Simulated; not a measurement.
# Cr2O2Cl2, a composed functional: a self-consistent calculation at fixed positions

Program: an electronic-structure code (development build), plane waves with its own PAW datasets. The cell is a known structure type with other elements put in, at an estimated volume. It was generated, and needn't be a real material.

## Input

Lengths are in Å, energies in eV and positions fractional. Keys for the starting density, mixing and convergence are left out.

```yaml
crystal:
  lattice:
    - [3.613512, 0.0, 0.0]
    - [0.0, 3.60353, 0.0]
    - [0.0, 0.0, 7.656253]
  atoms:
    - { symbol: Cr, position: [0.0, 0.5, 0.07], spin: 3.0 }
    - { symbol: Cr, position: [0.5, 0.0, 0.93], spin: -3.0 }
    - { symbol: O, position: [0.0, 0.0, 0.94] }
    - { symbol: O, position: [0.5, 0.5, 0.06] }
    - { symbol: Cl, position: [0.0, 0.0, 0.3] }
    - { symbol: Cl, position: [0.5, 0.5, 0.7] }
kpoints:
  mp_grid: { grid: [5, 5, 3], shift: [0, 0, 0] }
magnetization:
  spin_polarized: true
scf:
  occupations: { method: fermi_dirac, width: 0.1113 }
hamiltonian:
  pseudopotentials: { kind: paw }
  xc:
    exchange: pbe
    correlation: pbe
    exx: { coeff: 0.162, omega: 0.31 }
basis:
  ecutwfc: 420
```

## Result

- Free energy: -10051.8055 eV per cell, -1675.3009 eV per atom (its zero depends on the PAW datasets)
- Energy extrapolated to zero smearing: -10051.8052 eV per cell
- Valence electrons: 54
- k-points at the start of the run: 18
- Spin: collinear
- Total spin moment of the cell: about 0.0 μB

Electrons near each atom are the smooth valence density's integral over a sphere (radii in Å: Cr 1.40, O 0.95, Cl 1.28). The spheres may overlap, only waves up to 11 Å⁻¹ are summed, and the values aren't ionic charges. The spin moments are the program's own, from other spheres that don't overlap.

| Atom | Electrons | Spin moment, μB |
|---|---|---|
| Cr 1 | 14.24 | 2.22 |
| Cr 2 | 14.24 | -2.22 |
| O 3 | 5.91 | -0.07 |
| O 4 | 5.91 | 0.07 |
| Cl 5 | 6.18 | -0.07 |
| Cl 6 | 6.18 | 0.07 |

Long-wave Fourier components of the smooth valence density, as its integral over the cell times exp(-iG·r), in electrons:

| h k l | d, Å | Re | Im |
|---|---|---|---|
| 0 0 1 | 7.656 | 30.0 | 0.00 |
| 0 0 2 | 3.828 | 13.3 | 0.00 |
| 1 0 1 | 3.268 | 0.00 | -12.2 |
| 1 0 -1 | 3.268 | 0.00 | 12.2 |
| 0 1 1 | 3.260 | 0.00 | 4.28 |
| 0 1 -1 | 3.260 | 0.00 | -4.28 |
| 1 0 2 | 2.628 | 0.00 | -4.32 |
| 1 0 -2 | 2.628 | 0.00 | 4.32 |
| 0 1 2 | 2.624 | 0.00 | 21.9 |
| 0 1 -2 | 2.624 | 0.00 | -21.9 |
| 0 0 3 | 2.552 | 11.8 | 0.00 |
| 1 1 0 | 2.552 | -3.20 | 0.00 |
| 1 -1 0 | 2.552 | -3.20 | 0.00 |
| 1 1 1 | 2.421 | -8.65 | 0.00 |

This state isn't known to be the ground state.
